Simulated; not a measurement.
# GaHGeCaLaB6, LDA: a self-consistent calculation at fixed positions

Program: an electronic-structure code (development build), plane waves with its own PAW datasets. The cell is a stack of two films. It was generated, and needn't be a real material.

## Input

Lengths are in Å, energies in eV and positions fractional. Keys for the starting density, mixing and convergence are left out.

```yaml
crystal:
  lattice:
    - [4.256228, -0.058443, -0.004825]
    - [-0.063006, 4.578991, 0.014162]
    - [-0.00953, 0.025945, 8.377827]
  atoms:
    - { symbol: Ga, position: [0.903308, 0.744063, 0.081372] }
    - { symbol: H, position: [0.902272, 0.100302, 0.078012] }
    - { symbol: Ge, position: [0.90813, 0.593271, 0.397563] }
    - { symbol: Ca, position: [0.408295, 0.1679, 0.236331] }
    - { symbol: La, position: [0.548025, 0.015226, 0.837039] }
    - { symbol: B, position: [0.756033, 0.494506, 0.598245] }
    - { symbol: B, position: [0.043453, 0.203642, 0.59481] }
    - { symbol: B, position: [0.347703, 0.506751, 0.59511] }
    - { symbol: B, position: [0.048766, 0.80588, 0.602018] }
    - { symbol: B, position: [0.054653, 0.500637, 0.922963] }
    - { symbol: B, position: [0.052474, 0.505114, 0.73634] }
kpoints:
  mp_grid: { grid: [4, 4, 2], shift: [0.0, 0.0, 0.5] }
magnetization:
  spin_polarized: false
scf:
  occupations: { method: fermi_dirac }
  lower_state_search: "off"
hamiltonian:
  pseudopotentials: { kind: paw }
  xc: lda
basis:
  ecutwfc: 420
```

## Result

- Free energy: -16684.2303 eV per cell, -1516.7482 eV per atom (its zero depends on the PAW datasets)
- Energy extrapolated to zero smearing: -16684.1850 eV per cell
- Valence electrons: 67
- k-points at the start of the run: 16
- Spin: not polarised

Electrons near each atom are the smooth valence density's integral over a sphere (radii in Å: Ga 1.40, H 0.66, Ge 1.40, Ca 1.40, La 1.40, B 1.15). The spheres may overlap, only waves up to 11 Å⁻¹ are summed, and the values aren't ionic charges.

| Atom | Electrons |
|---|---|
| Ga 1 | 12.52 |
| H 2 | 0.64 |
| Ge 3 | 13.36 |
| Ca 4 | 8.40 |
| La 5 | 8.18 |
| B 6 | 3.53 |
| B 7 | 2.97 |
| B 8 | 3.08 |
| B 9 | 3.14 |
| B 10 | 3.02 |
| B 11 | 3.65 |

Long-wave Fourier components of the smooth valence density, as its integral over the cell times exp(-iG·r), in electrons:

| h k l | d, Å | Re | Im |
|---|---|---|---|
| 0 0 1 | 8.378 | -0.04 | -5.01 |
| 0 1 0 | 4.578 | -6.56 | 9.91 |
| 1 0 0 | 4.255 | 13.7 | 8.61 |
| 0 0 2 | 4.189 | 1.36 | -0.84 |
| 0 1 1 | 4.027 | 14.6 | 5.83 |
| 0 1 -1 | 4.007 | 8.60 | 0.29 |
| 1 0 -1 | 3.797 | -6.18 | 6.16 |
| 1 0 1 | 3.791 | -0.44 | -3.48 |
| 1 -1 0 | 3.160 | -3.85 | -20.8 |
| 0 1 2 | 3.100 | -5.09 | 7.10 |
| 0 1 -2 | 3.081 | -8.81 | 15.0 |
| 1 1 0 | 3.075 | -24.5 | 12.0 |
| 1 0 -2 | 2.988 | 14.7 | 9.18 |
| 1 0 2 | 2.982 | 10.7 | 4.40 |

This state isn't known to be the ground state.
